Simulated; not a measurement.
# H6Li2Tm2, PBE: a self-consistent calculation at fixed positions

Program: an electronic-structure code (development build), plane waves with its own PAW datasets. The cell is a known structure type with other elements put in, at an estimated volume. It was generated, and needn't be a real material.

## Input

Lengths are in Å, energies in eV and positions fractional. Keys for the starting density, mixing and convergence are left out.

```yaml
crystal:
  lattice:
    - [3.57418825, 0.0, 3.57418825]
    - [0.0, 3.57418825, 0.0]
    - [3.57418825, 0.0, -3.57418825]
  atoms:
    - { symbol: H, position: [0.25, 0.0, 0.25] }
    - { symbol: H, position: [0.75, 0.0, 0.75] }
    - { symbol: H, position: [0.0, 0.5, 0.0] }
    - { symbol: H, position: [0.5, 0.5, 0.5] }
    - { symbol: H, position: [0.25, 0.0, 0.75] }
    - { symbol: H, position: [0.75, 0.0, 0.25] }
    - { symbol: Li, position: [0.0, 0.0, 0.0] }
    - { symbol: Li, position: [0.5, 0.0, 0.5] }
    - { symbol: Tm, position: [0.0, 0.5, 0.5], spin: 0.0 }
    - { symbol: Tm, position: [0.5, 0.5, 0.0], spin: -0.91 }
kpoints:
  mp_grid: { grid: [4, 5, 4], shift: [0.5, 0.0, 0.5] }
magnetization:
  spin_polarized: true
scf:
  occupations: { method: fermi_dirac }
hamiltonian:
  pseudopotentials: { kind: paw }
  xc: pbe
basis:
  ecutwfc: 420
```

## Result

- Free energy: -26332.6444 eV per cell, -2633.2644 eV per atom (its zero depends on the PAW datasets)
- Valence electrons: 58
- Spin: collinear
- Total spin moment of the cell: about -2.3 μB

Electrons near each atom are the smooth valence density's integral over a sphere (radii in Å: H 0.66, Li 1.40, Tm 1.40). The spheres may overlap, only waves up to 11 Å⁻¹ are summed, and the values aren't ionic charges. The spin moments are the program's own, from other spheres that don't overlap.

| Atom | Electrons | Spin moment, μB |
|---|---|---|
| H 1 | 0.67 | 0.00 |
| H 2 | 0.67 | 0.00 |
| H 3 | 0.67 | 0.00 |
| H 4 | 0.67 | 0.00 |
| H 5 | 0.67 | 0.00 |
| H 6 | 0.67 | 0.00 |
| Li 7 | 3.53 | 0.00 |
| Li 8 | 3.53 | 0.00 |
| Tm 9 | 20.86 | -1.18 |
| Tm 10 | 20.86 | -1.18 |

Long-wave Fourier components of the smooth valence density, as its integral over the cell times exp(-iG·r), in electrons:

| h k l | d, Å | Re | Im |
|---|---|---|---|
| 0 1 0 | 3.574 | -28.7 | 0.00 |
| 1 0 1 | 3.574 | -28.7 | 0.00 |
| 1 0 -1 | 3.574 | -28.7 | 0.00 |
| 0 0 2 | 2.527 | 30.5 | 0.00 |
| 1 1 1 | 2.527 | 30.5 | 0.00 |
| 1 1 -1 | 2.527 | 30.5 | 0.00 |
| 1 -1 1 | 2.527 | 30.5 | 0.00 |
| 1 -1 -1 | 2.527 | 30.5 | 0.00 |
| 2 0 0 | 2.527 | 30.5 | 0.00 |
| 0 1 2 | 2.064 | -24.1 | 0.00 |
| 0 1 -2 | 2.064 | -24.1 | 0.00 |
| 2 1 0 | 2.064 | -24.1 | 0.00 |
| 2 -1 0 | 2.064 | -24.1 | 0.00 |
| 0 2 0 | 1.787 | 25.9 | 0.00 |

This state isn't known to be the ground state. An open f shell has many self-consistent states, and a run often ends in a higher one.
